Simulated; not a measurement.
# Tl2Na2, PBE: a self-consistent calculation at fixed positions

Program: an electronic-structure code (development build), plane waves with its own PAW datasets. The cell matches entry 1541020 of the Crystallography Open Database, at 1.054 times its volume per atom.

## Input

Lengths are in Å, energies in eV and positions fractional. Keys for the starting density, mixing and convergence are left out.

```yaml
crystal:
  lattice:
    - [0.0, 3.80172, 3.80172]
    - [3.80172, 0.0, 3.80172]
    - [3.80172, 3.80172, 0.0]
  atoms:
    - { symbol: Tl, position: [0.5, 0.5, 0.5] }
    - { symbol: Tl, position: [0.75, 0.75, 0.75] }
    - { symbol: Na, position: [0.0, 0.0, 0.0] }
    - { symbol: Na, position: [0.25, 0.25, 0.25] }
kpoints:
  mp_grid: { grid: [4, 4, 4], shift: [0.0, 0.0, 0.0] }
magnetization:
  spin_polarized: false
scf:
  occupations: { method: fermi_dirac }
  lower_state_search: "off"
hamiltonian:
  pseudopotentials: { kind: paw }
  xc: pbe
basis:
  ecutwfc: 420
```

## Result

- Free energy: -25861.4808 eV per cell, -6465.3702 eV per atom (its zero depends on the PAW datasets)
- Energy extrapolated to zero smearing: -25861.4440 eV per cell
- Valence electrons: 44
- k-points at the start of the run: 8
- Spin: not polarised

Electrons near each atom are the smooth valence density's integral over a sphere (radii in Å: Tl 1.40, Na 1.40). The spheres may overlap, only waves up to 11 Å⁻¹ are summed, and the values aren't ionic charges.

| Atom | Electrons |
|---|---|
| Tl 1 | 11.27 |
| Tl 2 | 11.27 |
| Na 3 | 8.25 |
| Na 4 | 8.25 |

Long-wave Fourier components of the smooth valence density, as its integral over the cell times exp(-iG·r), in electrons:

| h k l | d, Å | Re | Im |
|---|---|---|---|
| 0 0 1 | 4.390 | -1.96 | 1.96 |
| 0 1 0 | 4.390 | -1.96 | 1.96 |
| 1 0 0 | 4.390 | -1.96 | 1.96 |
| 1 1 1 | 4.390 | -1.96 | -1.96 |
| 0 1 -1 | 2.688 | 24.7 | 0.00 |
| 1 0 -1 | 2.688 | 24.7 | 0.00 |
| 1 1 2 | 2.688 | 24.7 | 0.00 |
| 1 -1 0 | 2.688 | 24.7 | 0.00 |
| 1 2 1 | 2.688 | 24.7 | 0.00 |
| 2 1 1 | 2.688 | 24.7 | 0.00 |
| 0 1 2 | 2.292 | 1.05 | 1.05 |
| 0 2 1 | 2.292 | 1.05 | 1.05 |
| 1 0 2 | 2.292 | 1.05 | 1.05 |
| 1 1 -1 | 2.292 | 1.05 | -1.05 |

This state isn't known to be the ground state.
